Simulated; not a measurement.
# H4F4, r2SCAN: a self-consistent calculation at fixed positions

Program: an electronic-structure code (development build), plane waves with its own PAW datasets. The cell is a known structure type with other elements put in, then strained and with its atoms displaced. It was generated, and needn't be a real material.

## Input

Lengths are in Å, energies in eV and positions fractional. Keys for the starting density, mixing and convergence are left out.

```yaml
crystal:
  lattice:
    - [4.950125, -0.015922, 0.001994]
    - [-0.014637, 4.541229, -0.026675]
    - [0.001038, -0.015108, 2.612403]
  atoms:
    - { symbol: H, position: [0.174826, 0.00927, 0.249799] }
    - { symbol: H, position: [0.809086, 0.989911, 0.776046] }
    - { symbol: H, position: [0.668783, 0.507745, 0.731831] }
    - { symbol: H, position: [0.308327, 0.501147, 0.264576] }
    - { symbol: F, position: [0.613459, 0.190666, 0.196065] }
    - { symbol: F, position: [0.378401, 0.814406, 0.743424] }
    - { symbol: F, position: [0.127207, 0.294724, 0.758162] }
    - { symbol: F, position: [0.873483, 0.700512, 0.244725] }
kpoints:
  mp_grid: { grid: [4, 4, 7], shift: [0.5, 0.0, 0.5] }
magnetization:
  spin_polarized: false
scf:
  occupations: { method: gaussian, width: 0.1874 }
  lower_state_search: "off"
hamiltonian:
  pseudopotentials: { kind: paw }
  xc: r2scan
basis:
  ecutwfc: 500
```

## Result

- Free energy: -3291.2427 eV per cell, -411.4053 eV per atom (its zero depends on the PAW datasets)
- Energy extrapolated to zero smearing: -3291.2427 eV per cell
- Valence electrons: 32
- k-points at the start of the run: 56
- Spin: not polarised

Electrons near each atom are the smooth valence density's integral over a sphere (radii in Å: H 0.66, F 0.96). The spheres may overlap, only waves up to 11 Å⁻¹ are summed, and the values aren't ionic charges.

| Atom | Electrons |
|---|---|
| H 1 | 0.25 |
| H 2 | 0.26 |
| H 3 | 0.25 |
| H 4 | 0.25 |
| F 5 | 6.58 |
| F 6 | 6.58 |
| F 7 | 6.58 |
| F 8 | 6.58 |

Long-wave Fourier components of the smooth valence density, as its integral over the cell times exp(-iG·r), in electrons:

| h k l | d, Å | Re | Im |
|---|---|---|---|
| 1 0 0 | 4.950 | -0.55 | -0.27 |
| 0 1 0 | 4.541 | 1.10 | -0.09 |
| 1 -1 0 | 3.357 | -4.16 | -0.47 |
| 1 1 0 | 3.336 | -5.65 | -0.06 |
| 0 0 1 | 2.612 | 1.89 | 0.28 |
| 2 0 0 | 2.475 | -0.07 | -0.03 |
| 1 0 1 | 2.311 | 10.9 | 1.00 |
| 1 0 -1 | 2.310 | -12.4 | 1.22 |
| 0 1 -1 | 2.276 | -0.03 | -2.00 |
| 0 2 0 | 2.271 | -13.0 | -0.04 |
| 0 1 1 | 2.253 | 0.91 | -1.30 |
| 2 -1 0 | 2.179 | 16.5 | 0.41 |
| 2 1 0 | 2.167 | -15.7 | -0.35 |
| 1 -1 1 | 2.071 | -11.5 | -0.82 |

This state isn't known to be the ground state.
